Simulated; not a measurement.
# OH2, PBE: a self-consistent calculation at fixed positions

Program: an electronic-structure code (development build), plane waves with its own PAW datasets. The system is an isolated atom, molecule or cluster in a periodic box.

## Input

Lengths are in Å, energies in eV and positions fractional. Keys for the starting density, mixing and convergence are left out.

```yaml
crystal:
  lattice:
    - [12.158499, 0.0, 0.0]
    - [0.0, 12.981207, 0.0]
    - [0.0, 0.0, 11.959064]
  atoms:
    - { symbol: O, position: [0.472402848, 0.491355607, 0.519719139] }
    - { symbol: H, position: [0.527597152, 0.442463435, 0.488555992] }
    - { symbol: H, position: [0.485119403, 0.557536565, 0.480280861] }
kpoints:
  mp_grid: { grid: [1, 1, 1], shift: [0.0, 0.0, 0.0] }
magnetization:
  spin_polarized: false
scf:
  occupations: { method: fermi_dirac }
  lower_state_search: "off"
hamiltonian:
  pseudopotentials: { kind: paw }
  xc: pbe
basis:
  ecutwfc: 420
```

## Result

- Free energy: -599.1909 eV per cell, -199.7303 eV per atom (its zero depends on the PAW datasets)
- Energy extrapolated to zero smearing: -599.1909 eV per cell
- Valence electrons: 8
- k-points at the start of the run: 1
- Spin: not polarised

Electrons near each atom are the smooth valence density's integral over a sphere (radii in Å: O 0.95, H 0.66). The spheres may overlap, only waves up to 11 Å⁻¹ are summed, and the values aren't ionic charges.

| Atom | Electrons |
|---|---|
| O 1 | 5.90 |
| H 2 | 0.98 |
| H 3 | 0.99 |

Long-wave Fourier components of the smooth valence density, as its integral over the cell times exp(-iG·r), in electrons:

| h k l | d, Å | Re | Im |
|---|---|---|---|
| 0 1 0 | 12.981 | -7.75 | -0.35 |
| 1 0 0 | 12.159 | -7.69 | -1.06 |
| 0 0 1 | 11.959 | -7.73 | 0.67 |
| 1 1 0 | 8.874 | 7.43 | 1.37 |
| 1 -1 0 | 8.874 | 7.47 | 0.70 |
| 0 1 1 | 8.796 | 7.53 | -0.32 |
| 0 1 -1 | 8.796 | 7.44 | 1.00 |
| 1 0 1 | 8.526 | 7.55 | 0.39 |
| 1 0 -1 | 8.526 | 7.31 | 1.66 |
| 1 1 1 | 7.126 | -7.35 | -0.71 |
| 1 1 -1 | 7.126 | -7.03 | -1.95 |
| 1 -1 1 | 7.126 | -7.29 | -0.04 |
| 1 -1 -1 | 7.126 | -7.14 | -1.32 |
| 0 2 0 | 6.491 | 7.05 | 0.66 |

This state isn't known to be the ground state.
